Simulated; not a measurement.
# PbH, PBE: a self-consistent calculation at fixed positions

Program: an electronic-structure code (development build), plane waves with its own PAW datasets. The cell is a known structure type with other elements put in, at an estimated volume. It was generated, and needn't be a real material.

## Input

Lengths are in Å, energies in eV and positions fractional. Keys for the starting density, mixing and convergence are left out.

```yaml
crystal:
  lattice:
    - [0.0, 2.721574, 2.721574]
    - [2.721574, 0.0, 2.721574]
    - [2.721574, 2.721574, 0.0]
  atoms:
    - { symbol: Pb, position: [0.0, 0.0, 0.0] }
    - { symbol: H, position: [0.5, 0.5, 0.5] }
kpoints:
  mp_grid: { grid: [6, 6, 6], shift: [0.0, 0.0, 0.0] }
magnetization:
  spin_polarized: false
scf:
  occupations: { method: fermi_dirac, width: 0.1185 }
  lower_state_search: "off"
hamiltonian:
  pseudopotentials: { kind: paw }
  xc: pbe
basis:
  ecutwfc: 420
```

## Result

- Free energy: -11921.2780 eV per cell, -5960.6390 eV per atom (its zero depends on the PAW datasets)
- Energy extrapolated to zero smearing: -11921.2624 eV per cell
- Valence electrons: 15
- k-points at the start of the run: 16
- Spin: not polarised

Electrons near each atom are the smooth valence density's integral over a sphere (radii in Å: Pb 1.40, H 0.66). The spheres may overlap, only waves up to 11 Å⁻¹ are summed, and the values aren't ionic charges.

| Atom | Electrons |
|---|---|
| Pb 1 | 11.84 |
| H 2 | 0.54 |

Long-wave Fourier components of the smooth valence density, as its integral over the cell times exp(-iG·r), in electrons:

| h k l | d, Å | Re | Im |
|---|---|---|---|
| 1 1 1 | 3.143 | 7.06 | 0.00 |
| 0 0 1 | 3.143 | 7.06 | 0.00 |
| 0 1 0 | 3.143 | 7.06 | 0.00 |
| 1 0 0 | 3.143 | 7.06 | 0.00 |
| 0 1 1 | 2.722 | 7.33 | 0.00 |
| 1 0 1 | 2.722 | 7.33 | 0.00 |
| 1 1 0 | 2.722 | 7.33 | 0.00 |
| 1 2 1 | 1.924 | 4.36 | 0.00 |
| 2 1 1 | 1.924 | 4.36 | 0.00 |
| 0 1 -1 | 1.924 | 4.36 | 0.00 |
| 1 0 -1 | 1.924 | 4.36 | 0.00 |
| 1 1 2 | 1.924 | 4.36 | 0.00 |
| 1 -1 0 | 1.924 | 4.36 | 0.00 |
| 0 2 1 | 1.641 | 2.60 | 0.00 |

This state isn't known to be the ground state.
